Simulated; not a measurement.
# Cd2Pd6O8, PBE: a self-consistent calculation at fixed positions

Program: an electronic-structure code (development build), plane waves with its own PAW datasets. The cell matches entry 1008076 of the Crystallography Open Database, at 1.015 times its volume per atom.

## Input

Lengths are in Å, energies in eV and positions fractional. Keys for the starting density, mixing and convergence are left out.

```yaml
crystal:
  lattice:
    - [5.771128, 0.0, 0.0]
    - [0.0, 5.771128, 0.0]
    - [0.0, 0.0, 5.771128]
  atoms:
    - { symbol: Cd, position: [0.0, 0.0, 0.0] }
    - { symbol: Cd, position: [0.5, 0.5, 0.5] }
    - { symbol: Pd, position: [0.25, 0.0, 0.5] }
    - { symbol: Pd, position: [0.5, 0.75, 0.0] }
    - { symbol: Pd, position: [0.75, 0.0, 0.5] }
    - { symbol: Pd, position: [0.5, 0.25, 0.0] }
    - { symbol: Pd, position: [0.0, 0.5, 0.75] }
    - { symbol: Pd, position: [0.0, 0.5, 0.25] }
    - { symbol: O, position: [0.25, 0.25, 0.25] }
    - { symbol: O, position: [0.25, 0.75, 0.75] }
    - { symbol: O, position: [0.75, 0.75, 0.25] }
    - { symbol: O, position: [0.75, 0.25, 0.75] }
    - { symbol: O, position: [0.75, 0.75, 0.75] }
    - { symbol: O, position: [0.75, 0.25, 0.25] }
    - { symbol: O, position: [0.25, 0.25, 0.75] }
    - { symbol: O, position: [0.25, 0.75, 0.25] }
kpoints:
  mp_grid: { grid: [3, 3, 3], shift: [0.5, 0.5, 0.5] }
magnetization:
  spin_polarized: false
scf:
  occupations: { method: fermi_dirac }
  lower_state_search: "off"
hamiltonian:
  pseudopotentials: { kind: paw }
  xc: pbe
basis:
  ecutwfc: 420
```

## Result

- Free energy: -62874.9661 eV per cell, -3929.6854 eV per atom (its zero depends on the PAW datasets)
- Energy extrapolated to zero smearing: -62874.9064 eV per cell
- Valence electrons: 196
- k-points at the start of the run: 4
- Spin: not polarised

Electrons near each atom are the smooth valence density's integral over a sphere (radii in Å: Cd 1.40, Pd 1.40, O 0.95). The spheres may overlap, only waves up to 11 Å⁻¹ are summed, and the values aren't ionic charges.

| Atom | Electrons |
|---|---|
| Cd 1 | 18.53 |
| Cd 2 | 18.53 |
| Pd 3 | 17.55 |
| Pd 4 | 17.55 |
| Pd 5 | 17.55 |
| Pd 6 | 17.55 |
| Pd 7 | 17.55 |
| Pd 8 | 17.55 |
| O 9 | 5.64 |
| O 10 | 5.64 |
| O 11 | 5.64 |
| O 12 | 5.64 |
| O 13 | 5.64 |
| O 14 | 5.64 |
| O 15 | 5.64 |
| O 16 | 5.64 |

Long-wave Fourier components of the smooth valence density, as its integral over the cell times exp(-iG·r), in electrons:

| h k l | d, Å | Re | Im |
|---|---|---|---|
| 0 1 1 | 4.081 | 3.60 | 0.00 |
| 0 1 -1 | 4.081 | 3.60 | 0.00 |
| 1 0 1 | 4.081 | 3.60 | 0.00 |
| 1 0 -1 | 4.081 | 3.60 | 0.00 |
| 1 1 0 | 4.081 | 3.60 | 0.00 |
| 1 -1 0 | 4.081 | 3.60 | 0.00 |
| 0 0 2 | 2.886 | 14.7 | 0.00 |
| 0 2 0 | 2.886 | 14.7 | 0.00 |
| 2 0 0 | 2.886 | 14.7 | 0.00 |
| 0 1 2 | 2.581 | 40.5 | 0.00 |
| 0 1 -2 | 2.581 | 40.5 | 0.00 |
| 0 2 1 | 2.581 | -40.5 | 0.00 |
| 0 2 -1 | 2.581 | -40.5 | 0.00 |
| 1 0 2 | 2.581 | -40.5 | 0.00 |

This state isn't known to be the ground state.
